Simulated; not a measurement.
# Ge2Mn6C2, PBE: a self-consistent calculation at fixed positions

Program: an electronic-structure code (development build), plane waves with its own PAW datasets. The cell is strained, with displaced atoms. It was generated, and needn't be a real material.

## Input

Lengths are in Å, energies in eV and positions fractional. Keys for the starting density, mixing and convergence are left out.

```yaml
crystal:
  lattice:
    - [0.007573, 5.212591, -0.186657]
    - [5.304395, 0.007573, -0.131603]
    - [2.754662, 2.75004, -4.252618]
  atoms:
    - { symbol: Ge, position: [0.754855, 0.249367, 0.492698] }
    - { symbol: Ge, position: [0.238098, 0.746727, 0.511414] }
    - { symbol: Mn, position: [0.676931, 0.19943, 0.023234] }
    - { symbol: Mn, position: [0.208009, 0.301739, 0.997373] }
    - { symbol: Mn, position: [0.312592, 0.811192, 0.998081] }
    - { symbol: Mn, position: [0.82081, 0.687105, 0.00783] }
    - { symbol: C, position: [0.001956, 0.987863, 0.004691] }
    - { symbol: C, position: [0.510102, 0.50816, 0.984407] }
    - { symbol: Mn, position: [0.240979, 0.237571, 0.518117] }
    - { symbol: Mn, position: [0.768352, 0.744118, 0.486694] }
kpoints:
  mp_grid: { grid: [4, 4, 5], shift: [0.5, 0.5, 0.5] }
magnetization:
  spin_polarized: false
scf:
  occupations: { method: fermi_dirac }
  lower_state_search: "off"
hamiltonian:
  pseudopotentials: { kind: paw }
  xc: pbe
basis:
  ecutwfc: 420
```

## Result

- Free energy: -32484.4692 eV per cell, -3248.4469 eV per atom (its zero depends on the PAW datasets)
- Energy extrapolated to zero smearing: -32484.2034 eV per cell
- Valence electrons: 126
- k-points at the start of the run: 40
- Spin: not polarised

Electrons near each atom are the smooth valence density's integral over a sphere (radii in Å: Ge 1.40, Mn 1.40, C 1.06). The spheres may overlap, only waves up to 11 Å⁻¹ are summed, and the values aren't ionic charges.

| Atom | Electrons |
|---|---|
| Ge 1 | 13.25 |
| Ge 2 | 13.27 |
| Mn 3 | 15.28 |
| Mn 4 | 15.31 |
| Mn 5 | 15.34 |
| Mn 6 | 15.36 |
| C 7 | 4.30 |
| C 8 | 4.26 |
| Mn 9 | 14.89 |
| Mn 10 | 15.02 |

Long-wave Fourier components of the smooth valence density, as its integral over the cell times exp(-iG·r), in electrons:

| h k l | d, Å | Re | Im |
|---|---|---|---|
| 0 1 1 | 4.548 | -0.58 | -0.74 |
| 1 0 1 | 4.534 | 1.38 | -0.98 |
| 0 1 0 | 4.349 | 0.12 | -0.16 |
| 1 0 0 | 4.255 | 1.65 | -1.00 |
| 0 0 1 | 4.082 | 7.89 | -1.17 |
| 1 1 1 | 3.713 | 1.97 | 0.39 |
| 1 -1 0 | 3.712 | 1.54 | -6.34 |
| 1 1 2 | 2.870 | -0.73 | -0.01 |
| 1 -1 1 | 2.768 | -2.42 | -0.17 |
| 1 -1 -1 | 2.725 | -0.97 | -2.82 |
| 0 2 1 | 2.650 | 10.8 | 3.69 |
| 1 1 0 | 2.639 | -2.62 | 1.05 |
| 2 0 1 | 2.602 | 13.2 | 1.75 |
| 1 0 2 | 2.484 | -0.57 | -0.70 |

This state isn't known to be the ground state.
